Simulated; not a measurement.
# Se4Ge4, r2SCAN: a self-consistent calculation at fixed positions

Program: an electronic-structure code (development build), plane waves with its own PAW datasets. The cell matches entry 4003515 of the Crystallography Open Database, at 0.993 times its volume per atom.

## Input

Lengths are in Å, energies in eV and positions fractional. Keys for the starting density, mixing and convergence are left out.

```yaml
crystal:
  lattice:
    - [10.80578051, 0.0, 0.0]
    - [0.0, 3.82586275, 0.0]
    - [0.0, 0.0, 4.38435592]
  atoms:
    - { symbol: Se, position: [0.1465, 0.75, 0.4976] }
    - { symbol: Se, position: [0.3535, 0.25, 0.9976] }
    - { symbol: Se, position: [0.6465, 0.75, 0.0024] }
    - { symbol: Se, position: [0.8535, 0.25, 0.5024] }
    - { symbol: Ge, position: [0.37899, 0.75, 0.6113] }
    - { symbol: Ge, position: [0.12101, 0.25, 0.1113] }
    - { symbol: Ge, position: [0.87899, 0.75, 0.8887] }
    - { symbol: Ge, position: [0.62101, 0.25, 0.3887] }
kpoints:
  mp_grid: { grid: [2, 5, 4], shift: [0.5, 0.0, 0.0] }
magnetization:
  spin_polarized: false
scf:
  occupations: { method: fermi_dirac }
  lower_state_search: "off"
hamiltonian:
  pseudopotentials: { kind: paw }
  xc: r2scan
basis:
  ecutwfc: 500
```

## Result

- Free energy: -39125.6858 eV per cell, -4890.7107 eV per atom (its zero depends on the PAW datasets)
- Energy extrapolated to zero smearing: -39125.6857 eV per cell
- Valence electrons: 120
- k-points at the start of the run: 9
- Spin: not polarised

Electrons near each atom are the smooth valence density's integral over a sphere (radii in Å: Se 1.40, Ge 1.40). The spheres may overlap, only waves up to 11 Å⁻¹ are summed, and the values aren't ionic charges.

| Atom | Electrons |
|---|---|
| Se 1 | 15.11 |
| Se 2 | 15.11 |
| Se 3 | 15.11 |
| Se 4 | 15.11 |
| Ge 5 | 12.66 |
| Ge 6 | 12.66 |
| Ge 7 | 12.66 |
| Ge 8 | 12.66 |

Long-wave Fourier components of the smooth valence density, as its integral over the cell times exp(-iG·r), in electrons:

| h k l | d, Å | Re | Im |
|---|---|---|---|
| 2 0 0 | 5.403 | -12.4 | 0.00 |
| 1 0 1 | 4.063 | -6.22 | 0.00 |
| 1 0 -1 | 4.063 | -6.22 | 0.00 |
| 2 0 1 | 3.405 | -26.9 | 0.00 |
| 2 0 -1 | 3.405 | 26.9 | 0.00 |
| 2 1 0 | 3.122 | 3.84 | 0.00 |
| 2 -1 0 | 3.122 | -3.84 | 0.00 |
| 0 1 1 | 2.883 | -23.4 | 0.00 |
| 0 1 -1 | 2.883 | 23.4 | 0.00 |
| 1 1 1 | 2.785 | -52.5 | 0.00 |
| 1 1 -1 | 2.785 | -52.5 | 0.00 |
| 1 -1 1 | 2.785 | 52.5 | 0.00 |
| 1 -1 -1 | 2.785 | 52.5 | 0.00 |
| 3 0 1 | 2.783 | 20.3 | 0.00 |

This state isn't known to be the ground state.
